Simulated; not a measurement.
# Ca2W2O8, PBE: a self-consistent calculation at fixed positions

Program: an electronic-structure code (development build), plane waves with its own PAW datasets. The cell is strained, with displaced atoms. It was generated, and needn't be a real material.

## Input

Lengths are in Å, energies in eV and positions fractional. Keys for the starting density, mixing and convergence are left out.

```yaml
crystal:
  lattice:
    - [0.000222, 5.240625, 0.000386]
    - [5.239997, 0.000222, -0.000763]
    - [2.620936, 2.620005, -5.683842]
  atoms:
    - { symbol: Ca, position: [0.860236, 0.635388, 0.771927] }
    - { symbol: Ca, position: [0.102511, 0.390841, 0.266449] }
    - { symbol: W, position: [0.380121, 0.137011, 0.7347] }
    - { symbol: W, position: [0.623967, 0.872814, 0.241485] }
    - { symbol: O, position: [0.206529, 0.364526, 0.566639] }
    - { symbol: O, position: [0.884891, 0.209683, 0.063374] }
    - { symbol: O, position: [0.722727, 0.066497, 0.558188] }
    - { symbol: O, position: [0.569304, 0.702902, 0.082769] }
    - { symbol: O, position: [0.762507, 0.63166, 0.428016] }
    - { symbol: O, position: [0.153567, 0.805938, 0.922371] }
    - { symbol: O, position: [0.271936, 0.953031, 0.404621] }
    - { symbol: O, position: [0.434778, 0.269486, 0.932409] }
kpoints:
  mp_grid: { grid: [4, 4, 3], shift: [0.5, 0.5, 0.0] }
magnetization:
  spin_polarized: false
scf:
  occupations: { method: fermi_dirac }
  lower_state_search: "off"
hamiltonian:
  pseudopotentials: { kind: paw }
  xc: pbe
basis:
  ecutwfc: 420
```

## Result

- Free energy: -28954.1551 eV per cell, -2412.8463 eV per atom (its zero depends on the PAW datasets)
- Energy extrapolated to zero smearing: -28954.1551 eV per cell
- Valence electrons: 96
- k-points at the start of the run: 24
- Spin: not polarised

Electrons near each atom are the smooth valence density's integral over a sphere (radii in Å: Ca 1.40, W 1.40, O 0.95). The spheres may overlap, only waves up to 11 Å⁻¹ are summed, and the values aren't ionic charges.

| Atom | Electrons |
|---|---|
| Ca 1 | 8.50 |
| Ca 2 | 8.59 |
| W 3 | 13.62 |
| W 4 | 13.68 |
| O 5 | 5.76 |
| O 6 | 5.71 |
| O 7 | 5.74 |
| O 8 | 5.86 |
| O 9 | 5.78 |
| O 10 | 5.79 |
| O 11 | 5.68 |
| O 12 | 5.71 |

Long-wave Fourier components of the smooth valence density, as its integral over the cell times exp(-iG·r), in electrons:

| h k l | d, Å | Re | Im |
|---|---|---|---|
| 0 0 1 | 5.684 | -0.16 | -1.46 |
| 1 0 0 | 4.760 | -6.38 | 0.85 |
| 0 1 1 | 4.759 | 8.35 | 2.74 |
| 1 0 1 | 4.759 | 6.72 | 0.42 |
| 0 1 0 | 4.758 | 6.93 | -0.69 |
| 1 1 1 | 3.706 | -1.85 | -0.76 |
| 1 -1 0 | 3.705 | 1.89 | -0.15 |
| 1 -1 -1 | 3.104 | -26.2 | -2.43 |
| 1 1 2 | 3.104 | 26.9 | 0.57 |
| 1 1 0 | 3.104 | -25.9 | -2.30 |
| 1 -1 1 | 3.103 | 25.5 | 0.28 |
| 0 1 2 | 3.071 | -8.48 | -4.07 |
| 1 0 -1 | 3.071 | -8.47 | 1.10 |
| 1 0 2 | 3.070 | 9.41 | 3.22 |

This state isn't known to be the ground state.
